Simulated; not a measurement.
# Pb2Ta4O8, r2SCAN: a self-consistent calculation at fixed positions

Program: an electronic-structure code (development build), plane waves with its own PAW datasets. The cell is a known structure type with other elements put in, at an estimated volume. It was generated, and needn't be a real material.

## Input

Lengths are in Å, energies in eV and positions fractional. Keys for the starting density, mixing and convergence are left out.

```yaml
crystal:
  lattice:
    - [0.0, 4.510622, 4.510622]
    - [4.510622, 0.0, 4.510622]
    - [4.510622, 4.510622, 0.0]
  atoms:
    - { symbol: Pb, position: [0.0, 0.0, 0.0] }
    - { symbol: Pb, position: [0.25, 0.25, 0.25] }
    - { symbol: Ta, position: [0.625, 0.625, 0.625] }
    - { symbol: Ta, position: [0.125, 0.625, 0.625] }
    - { symbol: Ta, position: [0.625, 0.625, 0.125] }
    - { symbol: Ta, position: [0.625, 0.125, 0.625] }
    - { symbol: O, position: [0.376, 0.376, 0.376] }
    - { symbol: O, position: [0.378, 0.874, 0.874] }
    - { symbol: O, position: [0.376, 0.376, 0.872] }
    - { symbol: O, position: [0.874, 0.378, 0.874] }
    - { symbol: O, position: [0.872, 0.376, 0.376] }
    - { symbol: O, position: [0.874, 0.874, 0.874] }
    - { symbol: O, position: [0.376, 0.872, 0.376] }
    - { symbol: O, position: [0.874, 0.874, 0.378] }
kpoints:
  mp_grid: { grid: [4, 4, 4], shift: [0.0, 0.0, 0.0] }
magnetization:
  spin_polarized: false
scf:
  occupations: { method: fermi_dirac }
  lower_state_search: "off"
hamiltonian:
  pseudopotentials: { kind: paw }
  xc: r2scan
basis:
  ecutwfc: 500
```

## Result

- Free energy: -68163.0323 eV per cell, -4868.7880 eV per atom (its zero depends on the PAW datasets)
- Energy extrapolated to zero smearing: -68162.9312 eV per cell
- Valence electrons: 128
- k-points at the start of the run: 8
- Spin: not polarised

Electrons near each atom are the smooth valence density's integral over a sphere (radii in Å: Pb 1.40, Ta 1.40, O 0.95). The spheres may overlap, only waves up to 11 Å⁻¹ are summed, and the values aren't ionic charges.

| Atom | Electrons |
|---|---|
| Pb 1 | 12.88 |
| Pb 2 | 12.88 |
| Ta 3 | 11.14 |
| Ta 4 | 11.14 |
| Ta 5 | 11.14 |
| Ta 6 | 11.14 |
| O 7 | 5.80 |
| O 8 | 5.80 |
| O 9 | 5.80 |
| O 10 | 5.80 |
| O 11 | 5.80 |
| O 12 | 5.80 |
| O 13 | 5.80 |
| O 14 | 5.80 |

Long-wave Fourier components of the smooth valence density, as its integral over the cell times exp(-iG·r), in electrons:

| h k l | d, Å | Re | Im |
|---|---|---|---|
| 0 0 1 | 5.208 | -3.46 | 3.46 |
| 0 1 0 | 5.208 | -3.46 | 3.46 |
| 1 0 0 | 5.208 | -3.46 | 3.46 |
| 1 1 1 | 5.208 | -3.46 | -3.46 |
| 0 1 -1 | 3.189 | 16.0 | 0.00 |
| 1 0 -1 | 3.189 | 16.0 | 0.00 |
| 1 1 2 | 3.189 | 16.0 | 0.00 |
| 1 -1 0 | 3.189 | 16.0 | 0.00 |
| 1 2 1 | 3.189 | 16.0 | 0.00 |
| 2 1 1 | 3.189 | 16.0 | 0.00 |
| 1 1 -1 | 2.720 | 14.8 | -14.8 |
| 1 2 0 | 2.720 | 14.8 | 14.8 |
| 2 1 0 | 2.720 | 14.8 | 14.8 |
| 2 2 1 | 2.720 | 14.8 | -14.8 |

This state isn't known to be the ground state.
